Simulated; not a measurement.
# RhSe, PBE with spin-orbit coupling: a self-consistent calculation at fixed positions

Program: an electronic-structure code (development build), plane waves with its own PAW datasets. The cell is a known structure type with other elements put in, at an estimated volume. It was generated, and needn't be a real material.

## Input

Lengths are in Å, energies in eV and positions fractional. Keys for the starting density, mixing and convergence are left out.

```yaml
crystal:
  lattice:
    - [0.0, 2.620509, 2.620509]
    - [2.620509, 0.0, 2.620509]
    - [2.620509, 2.620509, 0.0]
  atoms:
    - { symbol: Rh, position: [0.0, 0.0, 0.0], spin: 1, spin_axis: [0.70711, 0.70711, 0.0] }
    - { symbol: Se, position: [0.5, 0.5, 0.5] }
kpoints:
  mp_grid: { grid: [6, 6, 6], shift: [0.0, 0.0, 0.0] }
magnetization:
  noncollinear: true
  spin_orbit: true
scf:
  occupations: { method: fermi_dirac }
hamiltonian:
  pseudopotentials: { kind: paw_fr }
  xc: pbe
basis:
  ecutwfc: 420
```

## Result

- Free energy: -11873.9663 eV per cell, -5936.9832 eV per atom (its zero depends on the PAW datasets)
- Energy extrapolated to zero smearing: -11873.9426 eV per cell
- Valence electrons: 33
- k-points at the start of the run: 46
- Spin: spinor wavefunctions, with every site's spin moment under 0.01 μB

Electrons near each atom are the smooth valence density's integral over a sphere (radii in Å: Rh 1.40, Se 1.40). The spheres may overlap, only waves up to 11 Å⁻¹ are summed, and the values aren't ionic charges.

| Atom | Electrons |
|---|---|
| Rh 1 | 16.17 |
| Se 2 | 15.17 |

Long-wave Fourier components of the smooth valence density, as its integral over the cell times exp(-iG·r), in electrons:

| h k l | d, Å | Re | Im |
|---|---|---|---|
| 0 0 1 | 3.026 | -0.09 | 0.00 |
| 0 1 0 | 3.026 | -0.09 | 0.00 |
| 1 0 0 | 3.026 | -0.09 | 0.00 |
| 1 1 1 | 3.026 | -0.09 | 0.00 |
| 0 1 1 | 2.620 | 19.3 | 0.00 |
| 1 0 1 | 2.620 | 19.3 | 0.00 |
| 1 1 0 | 2.620 | 19.3 | 0.00 |
| 1 1 2 | 1.853 | 13.1 | 0.00 |
| 1 2 1 | 1.853 | 13.1 | 0.00 |
| 1 -1 0 | 1.853 | 13.1 | 0.00 |
| 2 1 1 | 1.853 | 13.1 | 0.00 |
| 0 1 -1 | 1.853 | 13.1 | 0.00 |
| 1 0 -1 | 1.853 | 13.1 | 0.00 |
| 1 2 0 | 1.580 | -1.71 | 0.00 |

This state isn't known to be the ground state.
